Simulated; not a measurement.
# Te4In4Br4, PBE: a self-consistent calculation at fixed positions

Program: an electronic-structure code (development build), plane waves with its own PAW datasets. The cell is strained, with displaced atoms. It was generated, and needn't be a real material.

## Input

Lengths are in Å, energies in eV and positions fractional. Keys for the starting density, mixing and convergence are left out.

```yaml
crystal:
  lattice:
    - [7.091495, -0.030489, 0.043761]
    - [-0.03143, 7.396851, 0.044083]
    - [3.404931, 0.028562, 7.216964]
  atoms:
    - { symbol: Te, position: [0.768721, 0.096892, 0.460475] }
    - { symbol: Te, position: [0.751646, 0.600617, 0.05721] }
    - { symbol: Te, position: [0.222795, 0.898497, 0.562611] }
    - { symbol: Te, position: [0.288658, 0.384111, 0.961401] }
    - { symbol: In, position: [0.855573, 0.304986, 0.147365] }
    - { symbol: In, position: [0.59053, 0.805649, 0.394684] }
    - { symbol: In, position: [0.146466, 0.72726, 0.895218] }
    - { symbol: In, position: [0.383131, 0.159657, 0.598233] }
    - { symbol: Br, position: [0.799311, 0.149386, 0.894806] }
    - { symbol: Br, position: [0.708437, 0.60331, 0.568393] }
    - { symbol: Br, position: [0.22637, 0.921999, 0.066198] }
    - { symbol: Br, position: [0.260668, 0.363337, 0.417403] }
kpoints:
  mp_grid: { grid: [3, 3, 3], shift: [0.0, 0.5, 0.5] }
magnetization:
  spin_polarized: false
scf:
  occupations: { method: fermi_dirac }
  lower_state_search: "off"
hamiltonian:
  pseudopotentials: { kind: paw }
  xc: pbe
basis:
  ecutwfc: 420
```

## Result

- Free energy: -61445.2875 eV per cell, -5120.4406 eV per atom (its zero depends on the PAW datasets)
- Energy extrapolated to zero smearing: -61445.2874 eV per cell
- Valence electrons: 144
- k-points at the start of the run: 14
- Spin: not polarised

Electrons near each atom are the smooth valence density's integral over a sphere (radii in Å: Te 1.40, In 1.40, Br 1.40). The spheres may overlap, only waves up to 11 Å⁻¹ are summed, and the values aren't ionic charges.

| Atom | Electrons |
|---|---|
| Te 1 | 14.29 |
| Te 2 | 14.26 |
| Te 3 | 14.50 |
| Te 4 | 14.08 |
| In 5 | 11.63 |
| In 6 | 11.76 |
| In 7 | 11.74 |
| In 8 | 11.88 |
| Br 9 | 6.11 |
| Br 10 | 6.15 |
| Br 11 | 6.28 |
| Br 12 | 6.11 |

Long-wave Fourier components of the smooth valence density, as its integral over the cell times exp(-iG·r), in electrons:

| h k l | d, Å | Re | Im |
|---|---|---|---|
| 0 1 0 | 7.396 | 5.64 | -2.08 |
| 0 0 1 | 7.195 | -2.60 | -1.36 |
| 1 0 0 | 6.394 | -2.53 | -1.43 |
| 1 0 1 | 6.327 | 46.9 | -2.58 |
| 0 1 1 | 5.189 | -39.3 | 5.69 |
| 0 1 -1 | 5.127 | -33.8 | -5.68 |
| 1 -1 0 | 4.868 | -5.02 | -5.83 |
| 1 -1 1 | 4.813 | 18.8 | -5.97 |
| 1 1 0 | 4.807 | 0.92 | -6.51 |
| 1 1 1 | 4.803 | -11.1 | 6.95 |
| 1 0 -1 | 3.998 | -6.16 | -1.29 |
| 1 0 2 | 3.949 | -1.84 | -6.99 |
| 0 2 0 | 3.698 | -12.6 | 1.09 |
| 0 0 2 | 3.598 | 47.7 | -2.98 |

This state isn't known to be the ground state.
